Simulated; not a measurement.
# Cd2Ga4S8, r2SCAN: a self-consistent calculation at fixed positions

Program: an electronic-structure code (development build), plane waves with its own PAW datasets. The cell is a known structure type with other elements put in, at an estimated volume. It was generated, and needn't be a real material.

## Input

Lengths are in Å, energies in eV and positions fractional. Keys for the starting density, mixing and convergence are left out.

```yaml
crystal:
  lattice:
    - [0.0, 5.22749, 5.22749]
    - [5.22749, 0.0, 5.22749]
    - [5.22749, 5.22749, 0.0]
  atoms:
    - { symbol: Cd, position: [0.0, 0.0, 0.0] }
    - { symbol: Cd, position: [0.25, 0.25, 0.25] }
    - { symbol: Ga, position: [0.625, 0.625, 0.625] }
    - { symbol: Ga, position: [0.125, 0.625, 0.625] }
    - { symbol: Ga, position: [0.625, 0.625, 0.125] }
    - { symbol: Ga, position: [0.625, 0.125, 0.625] }
    - { symbol: S, position: [0.386, 0.386, 0.386] }
    - { symbol: S, position: [0.408, 0.864, 0.864] }
    - { symbol: S, position: [0.386, 0.386, 0.842] }
    - { symbol: S, position: [0.864, 0.408, 0.864] }
    - { symbol: S, position: [0.842, 0.386, 0.386] }
    - { symbol: S, position: [0.864, 0.864, 0.864] }
    - { symbol: S, position: [0.386, 0.842, 0.386] }
    - { symbol: S, position: [0.864, 0.864, 0.408] }
kpoints:
  mp_grid: { grid: [3, 3, 3], shift: [0.0, 0.0, 0.0] }
magnetization:
  spin_polarized: false
scf:
  occupations: { method: fermi_dirac }
  lower_state_search: "off"
hamiltonian:
  pseudopotentials: { kind: paw }
  xc: r2scan
basis:
  ecutwfc: 500
```

## Result

- Free energy: -38953.8462 eV per cell, -2782.4176 eV per atom (its zero depends on the PAW datasets)
- Energy extrapolated to zero smearing: -38953.8461 eV per cell
- Valence electrons: 140
- k-points at the start of the run: 4
- Spin: not polarised

Electrons near each atom are the smooth valence density's integral over a sphere (radii in Å: Cd 1.40, Ga 1.40, S 1.32). The spheres may overlap, only waves up to 11 Å⁻¹ are summed, and the values aren't ionic charges.

| Atom | Electrons |
|---|---|
| Cd 1 | 18.92 |
| Cd 2 | 18.92 |
| Ga 3 | 11.94 |
| Ga 4 | 11.94 |
| Ga 5 | 11.94 |
| Ga 6 | 11.94 |
| S 7 | 5.40 |
| S 8 | 5.40 |
| S 9 | 5.40 |
| S 10 | 5.40 |
| S 11 | 5.40 |
| S 12 | 5.40 |
| S 13 | 5.40 |
| S 14 | 5.40 |

Long-wave Fourier components of the smooth valence density, as the integral over the cell of the density times exp(-iG·r), in electrons:

| h k l | d, Å | Re | Im |
|---|---|---|---|
| 0 0 1 | 6.036 | -1.43 | 1.43 |
| 0 1 0 | 6.036 | -1.43 | 1.43 |
| 1 0 0 | 6.036 | -1.43 | 1.43 |
| 1 1 1 | 6.036 | -1.43 | -1.43 |
| 0 1 -1 | 3.696 | 30.7 | 0.00 |
| 1 0 -1 | 3.696 | 30.7 | 0.00 |
| 1 1 2 | 3.696 | 30.7 | 0.00 |
| 1 2 1 | 3.696 | 30.7 | 0.00 |
| 1 -1 0 | 3.696 | 30.7 | 0.00 |
| 2 1 1 | 3.696 | 30.7 | 0.00 |
| 0 1 2 | 3.152 | 26.4 | 26.4 |
| 0 2 1 | 3.152 | 26.4 | 26.4 |
| 1 0 2 | 3.152 | 26.4 | 26.4 |
| 1 1 -1 | 3.152 | 26.4 | -26.4 |

This state isn't known to be the ground state.
